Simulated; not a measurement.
# Au2SrSi2, PBE with spin-orbit coupling: a self-consistent calculation at fixed positions

Program: an electronic-structure code (development build), plane waves with its own PAW datasets. The cell matches entry 7209413 of the Crystallography Open Database, at 0.982 times its volume per atom.

## Input

Lengths are in Å, energies in eV and positions fractional. Keys for the starting density, mixing and convergence are left out.

```yaml
crystal:
  lattice:
    - [0.0, 4.343269, 0.0]
    - [4.343269, 0.0, 0.0]
    - [2.171635, 2.171635, -5.038987]
  atoms:
    - { symbol: Au, position: [0.75, 0.25, 0.5] }
    - { symbol: Au, position: [0.25, 0.75, 0.5] }
    - { symbol: Sr, position: [0.0, 0.0, 0.0] }
    - { symbol: Si, position: [0.363, 0.363, 0.274] }
    - { symbol: Si, position: [0.637, 0.637, 0.726] }
kpoints:
  mp_grid: { grid: [5, 5, 4], shift: [0.5, 0.5, 0.5] }
magnetization:
  noncollinear: true
  spin_orbit: true
scf:
  occupations: { method: fermi_dirac }
hamiltonian:
  pseudopotentials: { kind: paw_fr }
  xc: pbe
basis:
  ecutwfc: 420
```

## Result

- Free energy: -31192.0022 eV per cell, -6238.4004 eV per atom (its zero depends on the PAW datasets)
- Energy extrapolated to zero smearing: -31191.9726 eV per cell
- Valence electrons: 56
- k-points at the start of the run: 30
- Spin: spinor wavefunctions, with every site's spin moment under 0.01 μB

Electrons near each atom are the smooth valence density's integral over a sphere (radii in Å: Au 1.40, Sr 1.40, Si 1.40). The spheres may overlap, only waves up to 11 Å⁻¹ are summed, and the values aren't ionic charges.

| Atom | Electrons |
|---|---|
| Au 1 | 18.17 |
| Au 2 | 18.17 |
| Sr 3 | 8.11 |
| Si 4 | 3.63 |
| Si 5 | 3.63 |

Long-wave Fourier components of the smooth valence density, as its integral over the cell times exp(-iG·r), in electrons:

| h k l | d, Å | Re | Im |
|---|---|---|---|
| 0 0 1 | 5.039 | -25.1 | 0.00 |
| 0 1 0 | 3.989 | 3.61 | 0.00 |
| 0 1 1 | 3.989 | 3.60 | 0.00 |
| 1 0 0 | 3.989 | 3.61 | 0.00 |
| 1 0 1 | 3.989 | 3.60 | 0.00 |
| 1 1 1 | 3.071 | -16.9 | 0.00 |
| 1 -1 0 | 3.071 | -16.9 | 0.00 |
| 0 1 2 | 2.657 | 5.07 | 0.00 |
| 0 1 -1 | 2.657 | 5.07 | 0.00 |
| 1 0 2 | 2.657 | 5.07 | 0.00 |
| 1 0 -1 | 2.657 | 5.07 | 0.00 |
| 1 1 0 | 2.623 | 24.1 | 0.00 |
| 1 -1 -1 | 2.623 | 24.1 | 0.00 |
| 1 1 2 | 2.623 | 24.1 | 0.00 |

This state isn't known to be the ground state.
